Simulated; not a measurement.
# CrS2Ca, B3LYP: a self-consistent calculation at fixed positions

Program: an electronic-structure code (development build), plane waves with its own PAW datasets. The cell is a known structure type with other elements put in, at an estimated volume. It was generated, and needn't be a real material.

## Input

Lengths are in Å, energies in eV and positions fractional. Keys for the starting density, mixing and convergence are left out.

```yaml
crystal:
  lattice:
    - [1.70480496, 2.95280842, 0.0]
    - [-1.70480496, 2.95280842, 0.0]
    - [0.0, -1.96853526, 7.13987341]
  atoms:
    - { symbol: Cr, position: [0.0, 0.0, 0.0], spin: 2.1 }
    - { symbol: S, position: [0.61, 0.61, 0.83], spin: 0.0 }
    - { symbol: Ca, position: [0.83, 0.83, 0.49], spin: 0.0 }
    - { symbol: S, position: [0.4, 0.4, 0.2], spin: 0.0 }
  symmetry: { detect: false, time_reversal: true }
kpoints:
  mp_grid: { grid: [4, 4, 2], shift: [0, 0, 0] }
magnetization:
  spin_polarized: true
scf:
  occupations: { method: fermi_dirac }
hamiltonian:
  pseudopotentials: { kind: paw }
  xc: b3lyp
basis:
  ecutwfc: 420
```

## Result

The hybrid ran on the mesh above. Its free energy and density were then corrected to a 6×6×3 mesh, by adding the change that a BLYP run showed between the two meshes.

- Free energy: -7023.8171 eV per cell, -1755.9543 eV per atom (its zero depends on the PAW datasets)
- Valence electrons: 36
- k-points at the start of the run: 20
- Spin: collinear
- Total spin moment of the cell: about 2.1 μB

Electrons near each atom are the smooth valence density's integral over a sphere (radii in Å: Cr 1.40, S 1.32, Ca 1.40). The spheres may overlap, only waves up to 11 Å⁻¹ are summed, and the values aren't ionic charges. The spin moments are the program's own, from other spheres that don't overlap.

| Atom | Electrons | Spin moment, μB |
|---|---|---|
| Cr 1 | 13.59 | 2.77 |
| S 2 | 5.60 | -0.06 |
| Ca 3 | 8.52 | -0.12 |
| S 4 | 5.56 | -0.03 |

Long-wave Fourier components of the smooth valence density, as its integral over the cell times exp(-iG·r), in electrons:

| h k l | d, Å | Re | Im |
|---|---|---|---|
| 0 0 1 | 7.140 | 8.30 | -0.96 |
| 0 0 2 | 3.570 | 12.0 | 1.73 |
| 0 1 0 | 2.925 | 7.78 | 4.95 |
| 1 0 0 | 2.925 | 7.77 | 4.94 |
| 1 1 -1 | 2.925 | 7.78 | -4.95 |
| 1 1 0 | 2.847 | 7.44 | 4.46 |
| 0 1 -1 | 2.847 | 7.44 | -4.46 |
| 1 0 -1 | 2.847 | 7.43 | -4.46 |
| 0 1 1 | 2.586 | 2.90 | -3.98 |
| 1 0 1 | 2.586 | 2.89 | -3.97 |
| 1 1 -2 | 2.586 | 2.89 | 3.98 |
| 1 1 1 | 2.431 | 14.0 | -4.25 |
| 0 1 -2 | 2.431 | 14.0 | 4.25 |
| 1 0 -2 | 2.431 | 14.0 | 4.25 |

This state isn't known to be the ground state. A hybrid can settle in a wrong state on a partly filled d or f shell, so these values are doubtful.
